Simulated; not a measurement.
# Nb2Se8Cu4K2, a composed functional: a self-consistent calculation at fixed positions

Program: an electronic-structure code (development build), plane waves with its own PAW datasets. The cell is a crystal's, with a point defect. It was generated, and needn't be a real material.

## Input

Lengths are in Å, energies in eV and positions fractional. Keys for the starting density, mixing and convergence are left out.

```yaml
crystal:
  lattice:
    - [-7.523826, 0.059024, -0.015115]
    - [0.011197, 0.007087, 5.777945]
    - [-0.066941, 9.142632, 2.90073]
  atoms:
    - { symbol: Nb, position: [0.757166, 0.388789, 0.215527] }
    - { symbol: Se, position: [0.252105, 0.629137, 0.774156] }
    - { symbol: Cu, position: [0.00745, 0.455035, 0.984173] }
    - { symbol: Cu, position: [0.500923, 0.480118, 0.01186] }
    - { symbol: Se, position: [0.749835, 0.7514, 0.00126] }
    - { symbol: Se, position: [0.26006, 0.748694, 0.982439] }
    - { symbol: K, position: [0.769653, 0.917742, 0.633365] }
    - { symbol: K, position: [0.255216, 0.559061, 0.370903] }
    - { symbol: Se, position: [0.752325, 0.536453, 0.439723] }
    - { symbol: Nb, position: [0.254726, 0.98153, 0.575981] }
    - { symbol: Cu, position: [0.750187, 0.901541, 0.221802] }
    - { symbol: Cu, position: [0.241164, 0.118263, 0.773793] }
    - { symbol: Se, position: [0.015752, 0.117682, 0.236076] }
    - { symbol: Se, position: [0.996815, 0.376296, 0.77205] }
    - { symbol: Se, position: [0.481055, 0.145853, 0.223345] }
    - { symbol: Se, position: [0.529202, 0.33796, 0.777728] }
kpoints:
  mp_grid: { grid: [3, 3, 2], shift: [0.0, 0.5, 0.0] }
magnetization:
  spin_polarized: false
scf:
  occupations: { method: fermi_dirac }
  lower_state_search: "off"
hamiltonian:
  pseudopotentials: { kind: paw }
  xc: { exchange: b88, correlation: lda }
total_charge: -1
basis:
  ecutwfc: 420
```

## Result

- Free energy: -83154.7110 eV per cell, -5197.1694 eV per atom (its zero depends on the PAW datasets)
- Energy extrapolated to zero smearing: -83154.5158 eV per cell
- Valence electrons: 249
- k-points at the start of the run: 10
- Spin: not polarised

Electrons near each atom are the smooth valence density's integral over a sphere (radii in Å: Nb 1.40, Se 1.40, Cu 1.40, K 1.40). The spheres may overlap, only waves up to 11 Å⁻¹ are summed, and the values aren't ionic charges.

| Atom | Electrons |
|---|---|
| Nb 1 | 11.49 |
| Se 2 | 15.45 |
| Cu 3 | 18.75 |
| Cu 4 | 18.78 |
| Se 5 | 15.20 |
| Se 6 | 15.29 |
| K 7 | 7.85 |
| K 8 | 7.83 |
| Se 9 | 15.10 |
| Nb 10 | 11.55 |
| Cu 11 | 18.67 |
| Cu 12 | 18.87 |
| Se 13 | 15.17 |
| Se 14 | 15.25 |
| Se 15 | 15.19 |
| Se 16 | 15.01 |

Long-wave Fourier components of the smooth valence density, as its integral over the cell times exp(-iG·r), in electrons:

| h k l | d, Å | Re | Im |
|---|---|---|---|
| 0 0 1 | 9.138 | 50.6 | 5.52 |
| 1 0 0 | 7.523 | 1.18 | -0.84 |
| 1 0 1 | 5.854 | 51.6 | 0.38 |
| 1 0 -1 | 5.764 | -56.9 | -7.48 |
| 0 1 1 | 5.513 | -23.9 | -13.3 |
| 0 1 0 | 5.505 | -26.8 | -9.08 |
| 0 0 2 | 4.569 | -30.7 | 5.32 |
| 1 -1 0 | 4.461 | 8.76 | -9.27 |
| 1 1 1 | 4.449 | 10.6 | 10.5 |
| 1 -1 -1 | 4.445 | -9.85 | 26.5 |
| 1 1 0 | 4.425 | -7.44 | -10.6 |
| 0 1 2 | 4.198 | -46.4 | 18.9 |
| 0 1 -1 | 4.187 | -32.0 | 25.8 |
| 1 0 2 | 3.933 | 12.3 | 14.2 |

This state isn't known to be the ground state.
